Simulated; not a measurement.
# TlCs2F6K, PBE: a self-consistent calculation at fixed positions

Program: an electronic-structure code (development build), plane waves with its own PAW datasets. The cell is a known structure type with other elements put in, at an estimated volume. It was generated, and needn't be a real material.

## Input

Lengths are in Å, energies in eV and positions fractional. Keys for the starting density, mixing and convergence are left out.

```yaml
crystal:
  lattice:
    - [0.0, 4.898182, 4.898182]
    - [4.898182, 0.0, 4.898182]
    - [4.898182, 4.898182, 0.0]
  atoms:
    - { symbol: Tl, position: [0.5, 0.5, 0.5], spin: 0.1 }
    - { symbol: Cs, position: [0.25, 0.25, 0.25], spin: 0.1 }
    - { symbol: Cs, position: [0.75, 0.75, 0.75], spin: 0.1 }
    - { symbol: F, position: [0.77, 0.23, 0.23], spin: 0.1 }
    - { symbol: F, position: [0.23, 0.77, 0.23], spin: 0.1 }
    - { symbol: F, position: [0.23, 0.77, 0.77], spin: 0.1 }
    - { symbol: F, position: [0.77, 0.23, 0.77], spin: 0.1 }
    - { symbol: F, position: [0.23, 0.23, 0.77], spin: 0.1 }
    - { symbol: F, position: [0.77, 0.77, 0.23], spin: 0.1 }
    - { symbol: K, position: [0.0, 0.0, 0.0], spin: 0.1 }
kpoints:
  mp_grid: { grid: [3, 3, 3], shift: [0.0, 0.0, 0.0] }
magnetization:
  spin_polarized: true
scf:
  occupations: { method: fermi_dirac, width: 0.0204 }
hamiltonian:
  pseudopotentials: { kind: paw }
  xc: pbe
basis:
  ecutwfc: 420
total_charge: 1.0
```

## Result

- Free energy: -29178.0648 eV per cell, -2917.8065 eV per atom (its zero depends on the PAW datasets)
- Energy extrapolated to zero smearing: -29178.0490 eV per cell
- Valence electrons: 81
- k-points at the start of the run: 4
- Spin: collinear
- Total spin moment of the cell: about 1.0 μB

Electrons near each atom are the smooth valence density's integral over a sphere (radii in Å: Tl 1.40, Cs 1.40, F 0.96, K 1.40). The spheres may overlap, only waves up to 11 Å⁻¹ are summed, and the values aren't ionic charges. The spin moments are the program's own, from other spheres that don't overlap.

| Atom | Electrons | Spin moment, μB |
|---|---|---|
| Tl 1 | 10.77 | -0.01 |
| Cs 2 | 6.65 | 0.00 |
| Cs 3 | 6.65 | 0.00 |
| F 4 | 6.52 | 0.16 |
| F 5 | 6.52 | 0.16 |
| F 6 | 6.52 | 0.16 |
| F 7 | 6.52 | 0.16 |
| F 8 | 6.52 | 0.16 |
| F 9 | 6.52 | 0.16 |
| K 10 | 8.16 | 0.02 |

Long-wave Fourier components of the smooth valence density, as its integral over the cell times exp(-iG·r), in electrons:

| h k l | d, Å | Re | Im |
|---|---|---|---|
| 0 0 1 | 5.656 | 2.08 | 0.00 |
| 0 1 0 | 5.656 | 2.08 | 0.00 |
| 1 0 0 | 5.656 | 2.08 | 0.00 |
| 1 1 1 | 5.656 | 2.08 | 0.00 |
| 0 1 1 | 4.898 | 18.5 | 0.00 |
| 1 0 1 | 4.898 | 18.5 | 0.00 |
| 1 1 0 | 4.898 | 18.5 | 0.00 |
| 0 1 -1 | 3.463 | 10.2 | 0.00 |
| 1 0 -1 | 3.463 | 10.2 | 0.00 |
| 1 1 2 | 3.463 | 10.2 | 0.00 |
| 1 2 1 | 3.463 | 10.2 | 0.00 |
| 1 -1 0 | 3.463 | 10.2 | 0.00 |
| 2 1 1 | 3.463 | 10.2 | 0.00 |
| 0 1 2 | 2.954 | -3.02 | 0.00 |

This state isn't known to be the ground state.
